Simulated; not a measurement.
# Mg4F8, a composed functional: a self-consistent calculation at fixed positions

Program: an electronic-structure code (development build), plane waves with its own PAW datasets. The cell matches entry 1526236 of the Crystallography Open Database, at 0.992 times its volume per atom.

## Input

Lengths are in Å, energies in eV and positions fractional. Keys for the starting density, mixing and convergence are left out.

```yaml
crystal:
  lattice:
    - [4.74933527, 0.0, 0.0]
    - [0.0, 4.74933527, 0.0]
    - [0.0, 0.0, 4.74933527]
  atoms:
    - { symbol: Mg, position: [0.0, 0.0, 0.0] }
    - { symbol: Mg, position: [0.5, 0.0, 0.5] }
    - { symbol: Mg, position: [0.5, 0.5, 0.0] }
    - { symbol: Mg, position: [0.0, 0.5, 0.5] }
    - { symbol: F, position: [0.3451, 0.3451, 0.3451] }
    - { symbol: F, position: [0.1549, 0.6549, 0.8451] }
    - { symbol: F, position: [0.8451, 0.1549, 0.6549] }
    - { symbol: F, position: [0.6549, 0.8451, 0.1549] }
    - { symbol: F, position: [0.6549, 0.6549, 0.6549] }
    - { symbol: F, position: [0.8451, 0.3451, 0.1549] }
    - { symbol: F, position: [0.1549, 0.8451, 0.3451] }
    - { symbol: F, position: [0.3451, 0.1549, 0.8451] }
kpoints:
  mp_grid: { grid: [4, 4, 4], shift: [0.0, 0.0, 0.0] }
magnetization:
  spin_polarized: false
scf:
  occupations: { method: fermi_dirac }
  lower_state_search: "off"
hamiltonian:
  pseudopotentials: { kind: paw }
  xc: { exchange: r2scan, correlation: pbe }
basis:
  ecutwfc: 500
```

## Result

- Free energy: -14205.5448 eV per cell, -1183.7954 eV per atom (its zero depends on the PAW datasets)
- Energy extrapolated to zero smearing: -14205.5448 eV per cell
- Valence electrons: 96
- k-points at the start of the run: 11
- Spin: not polarised

Electrons near each atom are the smooth valence density's integral over a sphere (radii in Å: Mg 1.40, F 0.96). The spheres may overlap, only waves up to 11 Å⁻¹ are summed, and the values aren't ionic charges.

| Atom | Electrons |
|---|---|
| Mg 1 | 10.29 |
| Mg 2 | 10.29 |
| Mg 3 | 10.29 |
| Mg 4 | 10.29 |
| F 5 | 6.87 |
| F 6 | 6.87 |
| F 7 | 6.87 |
| F 8 | 6.87 |
| F 9 | 6.87 |
| F 10 | 6.87 |
| F 11 | 6.87 |
| F 12 | 6.87 |

Long-wave Fourier components of the smooth valence density, as its integral over the cell times exp(-iG·r), in electrons:

| h k l | d, Å | Re | Im |
|---|---|---|---|
| 1 1 1 | 2.742 | 19.8 | 0.00 |
| 1 1 -1 | 2.742 | 19.8 | 0.00 |
| 1 -1 1 | 2.742 | 19.8 | 0.00 |
| 1 -1 -1 | 2.742 | 19.8 | 0.00 |
| 0 0 2 | 2.375 | 11.5 | 0.00 |
| 0 2 0 | 2.375 | 11.5 | 0.00 |
| 2 0 0 | 2.375 | 11.5 | 0.00 |
| 0 2 1 | 2.124 | 26.7 | 0.00 |
| 0 2 -1 | 2.124 | -26.7 | 0.00 |
| 1 0 2 | 2.124 | 26.7 | 0.00 |
| 1 0 -2 | 2.124 | -26.7 | 0.00 |
| 2 1 0 | 2.124 | 26.7 | 0.00 |
| 2 -1 0 | 2.124 | -26.7 | 0.00 |
| 1 1 2 | 1.939 | -13.5 | 0.00 |

This state isn't known to be the ground state.
